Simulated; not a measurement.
# Li3Sb2, PBE: a self-consistent calculation at fixed positions

Program: an electronic-structure code (development build), plane waves with its own PAW datasets. The cell is a known structure type with other elements put in, then strained and with its atoms displaced. It was generated, and needn't be a real material.

## Input

Lengths are in Å, energies in eV and positions fractional. Keys for the starting density, mixing and convergence are left out.

```yaml
crystal:
  lattice:
    - [4.783352, -0.009231, -0.050911]
    - [-2.39967, 4.262244, -0.058356]
    - [-2.447025, 1.323677, 5.167066]
  atoms:
    - { symbol: Li, position: [0.000399, 0.92467, 0.989869] }
    - { symbol: Li, position: [0.362298, 0.587147, 0.189438] }
    - { symbol: Li, position: [0.594206, 0.410961, 0.799725] }
    - { symbol: Sb, position: [0.774892, 0.179023, 0.389131] }
    - { symbol: Sb, position: [0.247041, 0.826152, 0.582616] }
kpoints:
  mp_grid: { grid: [5, 4, 4], shift: [0.5, 0.0, 0.5] }
magnetization:
  spin_polarized: false
scf:
  occupations: { method: fermi_dirac, width: 0.0267 }
  lower_state_search: "off"
hamiltonian:
  pseudopotentials: { kind: paw }
  xc: pbe
basis:
  ecutwfc: 420
```

## Result

- Free energy: -13583.8061 eV per cell, -2716.7612 eV per atom (its zero depends on the PAW datasets)
- Energy extrapolated to zero smearing: -13583.8051 eV per cell
- Valence electrons: 39
- k-points at the start of the run: 40
- Spin: not polarised

Electrons near each atom are the smooth valence density's integral over a sphere (radii in Å: Li 1.40, Sb 1.40). The spheres may overlap, only waves up to 11 Å⁻¹ are summed, and the values aren't ionic charges.

| Atom | Electrons |
|---|---|
| Li 1 | 2.52 |
| Li 2 | 2.58 |
| Li 3 | 2.59 |
| Sb 4 | 13.15 |
| Sb 5 | 13.15 |

Long-wave Fourier components of the smooth valence density, as its integral over the cell times exp(-iG·r), in electrons:

| h k l | d, Å | Re | Im |
|---|---|---|---|
| 0 0 1 | 5.166 | -16.0 | -1.58 |
| 0 1 0 | 4.145 | 8.11 | 0.84 |
| 1 -1 -1 | 4.032 | 7.08 | -2.70 |
| 1 0 0 | 3.982 | 0.80 | -0.57 |
| 1 0 -1 | 3.725 | -9.71 | 2.15 |
| 1 -1 0 | 3.678 | -14.6 | 0.14 |
| 0 1 1 | 3.670 | -15.5 | -0.23 |
| 0 1 -1 | 2.922 | 1.32 | 0.55 |
| 1 -1 -2 | 2.839 | 1.65 | -1.95 |
| 1 0 1 | 2.784 | 6.90 | -0.26 |
| 0 0 2 | 2.583 | 4.34 | 0.98 |
| 1 0 -2 | 2.531 | 19.1 | -3.53 |
| 1 -1 1 | 2.490 | 19.5 | 0.41 |
| 0 1 2 | 2.460 | 18.9 | 3.50 |

This state isn't known to be the ground state.
